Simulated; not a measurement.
# KScSe2, a composed functional: a self-consistent calculation at fixed positions

Program: an electronic-structure code (development build), plane waves with its own PAW datasets. The cell is a known structure type with other elements put in, then strained and with its atoms displaced. It was generated, and needn't be a real material.

## Input

Lengths are in Å, energies in eV and positions fractional. Keys for the starting density, mixing and convergence are left out.

```yaml
crystal:
  lattice:
    - [3.852583, 0.002155, -0.00408]
    - [-1.924426, 3.279858, 0.004628]
    - [-0.008995, -2.181609, 7.305392]
  atoms:
    - { symbol: K, position: [0.05534, 0.00413, 0.014175] }
    - { symbol: Sc, position: [0.491768, 0.996627, 0.479237] }
    - { symbol: Se, position: [0.298082, 0.519102, 0.67447] }
    - { symbol: Se, position: [0.80949, 0.59433, 0.316277] }
kpoints:
  mp_grid: { grid: [6, 6, 3], shift: [0.0, 0.5, 0.5] }
magnetization:
  spin_polarized: false
scf:
  occupations: { method: methfessel_paxton, width: 0.0396 }
  lower_state_search: "off"
hamiltonian:
  pseudopotentials: { kind: paw }
  xc:
    exchange: { pbe: { weight: 1.0, kappa: 1.168, mu: 0.2284 } }
    correlation: lyp
basis:
  ecutwfc: 420
```

## Result

- Free energy: -14646.4302 eV per cell, -3661.6076 eV per atom (its zero depends on the PAW datasets)
- Energy extrapolated to zero smearing: -14646.4302 eV per cell
- Valence electrons: 52
- k-points at the start of the run: 54
- Spin: not polarised

Electrons near each atom are the smooth valence density's integral over a sphere (radii in Å: K 1.40, Sc 1.40, Se 1.40). The spheres may overlap, only waves up to 11 Å⁻¹ are summed, and the values aren't ionic charges.

| Atom | Electrons |
|---|---|
| K 1 | 7.90 |
| Sc 2 | 9.92 |
| Se 3 | 15.25 |
| Se 4 | 15.39 |

Long-wave Fourier components of the smooth valence density, as its integral over the cell times exp(-iG·r), in electrons:

| h k l | d, Å | Re | Im |
|---|---|---|---|
| 0 0 1 | 7.307 | -14.7 | -2.30 |
| 0 0 2 | 3.654 | -2.69 | -0.07 |
| 1 0 0 | 3.286 | -0.86 | -2.49 |
| 1 -1 0 | 3.284 | 3.02 | -1.88 |
| 0 1 -1 | 3.244 | 3.15 | -0.76 |
| 1 0 -1 | 3.182 | -7.76 | 5.66 |
| 1 -1 1 | 3.176 | -10.7 | -2.12 |
| 0 1 0 | 3.144 | -8.78 | 7.71 |
| 1 -1 -1 | 2.843 | 27.7 | -1.89 |
| 1 0 1 | 2.841 | 28.2 | -6.66 |
| 0 1 -2 | 2.813 | 25.8 | -7.43 |
| 1 0 -2 | 2.650 | 12.8 | -5.48 |
| 1 -1 2 | 2.644 | 11.2 | -2.77 |
| 0 1 1 | 2.629 | 10.7 | -5.41 |

This state isn't known to be the ground state.
